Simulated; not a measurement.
# Ge2P, PBE: a self-consistent calculation at fixed positions

Program: an electronic-structure code (development build), plane waves with its own PAW datasets. The cell is a crystal's, with a point defect. It was generated, and needn't be a real material.

## Input

Lengths are in Å, energies in eV and positions fractional. Keys for the starting density, mixing and convergence are left out.

```yaml
crystal:
  lattice:
    - [0.019129, 3.224239, 3.279055]
    - [3.223267, 0.008897, 3.289287]
    - [3.245845, 3.257049, -0.013681]
  atoms:
    - { symbol: Ge, position: [0.971188, 0.998491, 0.971767] }
    - { symbol: Ge, position: [0.262234, 0.25161, 0.239679] }
    - { symbol: P, position: [0.332697, 0.540987, 0.568757] }
kpoints:
  mp_grid: { grid: [5, 5, 5], shift: [0.0, 0.0, 0.0] }
magnetization:
  spin_polarized: false
scf:
  occupations: { method: fermi_dirac }
  lower_state_search: "off"
hamiltonian:
  pseudopotentials: { kind: paw }
  xc: pbe
basis:
  ecutwfc: 420
```

## Result

- Free energy: -9344.1108 eV per cell, -3114.7036 eV per atom (its zero depends on the PAW datasets)
- Energy extrapolated to zero smearing: -9344.0792 eV per cell
- Valence electrons: 33
- k-points at the start of the run: 63
- Spin: not polarised

Electrons near each atom are the smooth valence density's integral over a sphere (radii in Å: Ge 1.40, P 1.39). The spheres may overlap, only waves up to 11 Å⁻¹ are summed, and the values aren't ionic charges.

| Atom | Electrons |
|---|---|
| Ge 1 | 12.56 |
| Ge 2 | 12.71 |
| P 3 | 4.19 |

Long-wave Fourier components of the smooth valence density, as its integral over the cell times exp(-iG·r), in electrons:

| h k l | d, Å | Re | Im |
|---|---|---|---|
| 0 0 1 | 3.780 | 8.92 | -7.77 |
| 1 1 1 | 3.759 | 7.85 | 13.7 |
| 0 1 0 | 3.744 | 8.13 | -9.98 |
| 1 0 0 | 3.729 | 8.45 | -10.9 |
| 1 1 0 | 3.291 | 1.28 | 4.27 |
| 1 0 1 | 3.236 | 0.97 | 4.79 |
| 0 1 1 | 3.225 | 1.35 | 0.02 |
| 0 1 -1 | 2.316 | 16.9 | -1.83 |
| 1 0 -1 | 2.304 | 16.2 | -0.44 |
| 1 2 1 | 2.302 | 16.4 | 2.80 |
| 1 1 2 | 2.299 | 15.7 | 4.48 |
| 2 1 1 | 2.299 | 15.1 | 4.11 |
| 1 -1 0 | 2.270 | 16.1 | 1.45 |
| 1 1 -1 | 1.985 | 6.02 | -7.26 |

This state isn't known to be the ground state.
